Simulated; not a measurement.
# Se4Au4, a composed functional: a self-consistent calculation at fixed positions

Program: an electronic-structure code (development build), plane waves with its own PAW datasets. The cell is strained, with displaced atoms. It was generated, and needn't be a real material.

## Input

Lengths are in Å, energies in eV and positions fractional. Keys for the starting density, mixing and convergence are left out.

```yaml
crystal:
  lattice:
    - [0.027883, 3.685716, -0.020869]
    - [6.062478, -1.796757, -0.111923]
    - [2.075482, 0.060941, -8.781432]
  atoms:
    - { symbol: Se, position: [0.352868, 0.674111, 0.286481] }
    - { symbol: Se, position: [0.704229, 0.323021, 0.676141] }
    - { symbol: Se, position: [0.436859, 0.774602, 0.729547] }
    - { symbol: Se, position: [0.583118, 0.244164, 0.263597] }
    - { symbol: Au, position: [0.365683, 0.721375, 0.043023] }
    - { symbol: Au, position: [0.56291, 0.263448, 0.969966] }
    - { symbol: Au, position: [0.0685, 0.088317, 0.715415] }
    - { symbol: Au, position: [0.940921, 0.931572, 0.284456] }
kpoints:
  mp_grid: { grid: [5, 3, 2], shift: [0.0, 0.5, 0.5] }
magnetization:
  spin_polarized: false
scf:
  occupations: { method: fermi_dirac, width: 0.0707 }
  lower_state_search: "off"
hamiltonian:
  pseudopotentials: { kind: paw }
  xc: { exchange: b88, correlation: pbe }
basis:
  ecutwfc: 420
```

## Result

- Free energy: -74681.6292 eV per cell, -9335.2037 eV per atom (its zero depends on the PAW datasets)
- Energy extrapolated to zero smearing: -74681.6230 eV per cell
- Valence electrons: 140
- k-points at the start of the run: 15
- Spin: not polarised

Electrons near each atom are the smooth valence density's integral over a sphere (radii in Å: Se 1.40, Au 1.40). The spheres may overlap, only waves up to 11 Å⁻¹ are summed, and the values aren't ionic charges.

| Atom | Electrons |
|---|---|
| Se 1 | 15.58 |
| Se 2 | 15.33 |
| Se 3 | 14.88 |
| Se 4 | 14.91 |
| Au 5 | 18.00 |
| Au 6 | 17.71 |
| Au 7 | 18.12 |
| Au 8 | 17.98 |

Long-wave Fourier components of the smooth valence density, as the integral over the cell of the density times exp(-iG·r), in electrons:

| h k l | d, Å | Re | Im |
|---|---|---|---|
| 0 0 1 | 8.738 | 13.6 | -2.68 |
| 0 1 0 | 5.885 | 14.6 | -2.31 |
| 0 1 1 | 5.567 | 11.5 | 3.98 |
| 0 1 -1 | 4.399 | -22.2 | 0.16 |
| 0 0 2 | 4.369 | -45.2 | -7.99 |
| 0 1 2 | 4.021 | -21.7 | -0.03 |
| 1 0 0 | 3.529 | -28.5 | -2.22 |
| 1 -1 0 | 3.505 | -12.3 | 1.35 |
| 1 0 1 | 3.373 | -22.2 | -3.97 |
| 1 -1 -1 | 3.328 | -11.0 | -0.37 |
| 1 -1 1 | 3.183 | -9.86 | -2.93 |
| 1 0 -1 | 3.180 | -16.2 | -9.66 |
| 0 1 -2 | 3.152 | -14.9 | -4.74 |
| 0 2 1 | 3.026 | -21.1 | -4.77 |

This state isn't known to be the ground state.
